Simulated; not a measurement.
# Se4Cs2Pd3, PBE: a self-consistent calculation at fixed positions

Program: an electronic-structure code (development build), plane waves with its own PAW datasets. The cell is a known structure type with other elements put in, at an estimated volume. It was generated, and needn't be a real material.

## Input

Lengths are in Å, energies in eV and positions fractional. Keys for the starting density, mixing and convergence are left out.

```yaml
crystal:
  lattice:
    - [3.23891, 0.0, 5.481068]
    - [3.240201, -7.239462, 0.0]
    - [3.241492, 0.0, -5.481068]
  atoms:
    - { symbol: Se, position: [0.557, 0.214, 0.22] }
    - { symbol: Se, position: [0.229, 0.214, 0.566] }
    - { symbol: Se, position: [0.443, 0.786, 0.78] }
    - { symbol: Se, position: [0.771, 0.786, 0.434] }
    - { symbol: Cs, position: [0.163, 0.674, 0.163] }
    - { symbol: Cs, position: [0.837, 0.326, 0.837] }
    - { symbol: Pd, position: [0.5, 0.0, 0.5] }
    - { symbol: Pd, position: [0.0, 0.0, 0.5] }
    - { symbol: Pd, position: [0.5, 0.0, 0.0] }
kpoints:
  mp_grid: { grid: [4, 3, 4], shift: [0.5, 0.0, 0.5] }
magnetization:
  spin_polarized: false
scf:
  occupations: { method: fermi_dirac }
  lower_state_search: "off"
hamiltonian:
  pseudopotentials: { kind: paw }
  xc: pbe
basis:
  ecutwfc: 420
```

## Result

- Free energy: -54142.8221 eV per cell, -6015.8691 eV per atom (its zero depends on the PAW datasets)
- Energy extrapolated to zero smearing: -54142.8211 eV per cell
- Valence electrons: 136
- k-points at the start of the run: 24
- Spin: not polarised

Electrons near each atom are the smooth valence density's integral over a sphere (radii in Å: Se 1.40, Cs 1.40, Pd 1.40). The spheres may overlap, only waves up to 11 Å⁻¹ are summed, and the values aren't ionic charges.

| Atom | Electrons |
|---|---|
| Se 1 | 15.24 |
| Se 2 | 15.24 |
| Se 3 | 15.24 |
| Se 4 | 15.24 |
| Cs 5 | 6.70 |
| Cs 6 | 6.70 |
| Pd 7 | 17.52 |
| Pd 8 | 17.50 |
| Pd 9 | 17.58 |

Long-wave Fourier components of the smooth valence density, as its integral over the cell times exp(-iG·r), in electrons:

| h k l | d, Å | Re | Im |
|---|---|---|---|
| 0 1 0 | 7.239 | 56.5 | 0.00 |
| 1 0 -1 | 5.481 | -32.6 | 0.00 |
| 0 0 1 | 5.206 | -29.4 | 0.00 |
| 0 1 1 | 5.206 | -29.4 | 0.00 |
| 1 0 0 | 5.205 | -31.5 | 0.00 |
| 1 1 0 | 5.205 | -31.5 | 0.00 |
| 1 1 -1 | 4.370 | -25.2 | 0.00 |
| 1 -1 -1 | 4.370 | -25.2 | 0.00 |
| 0 1 -1 | 3.650 | -11.7 | 0.00 |
| 0 2 1 | 3.650 | -11.7 | 0.00 |
| 1 -1 0 | 3.650 | -10.6 | 0.00 |
| 1 2 0 | 3.650 | -10.6 | 0.00 |
| 0 2 0 | 3.620 | -8.75 | 0.00 |
| 1 1 1 | 3.240 | 40.0 | 0.00 |

This state isn't known to be the ground state.
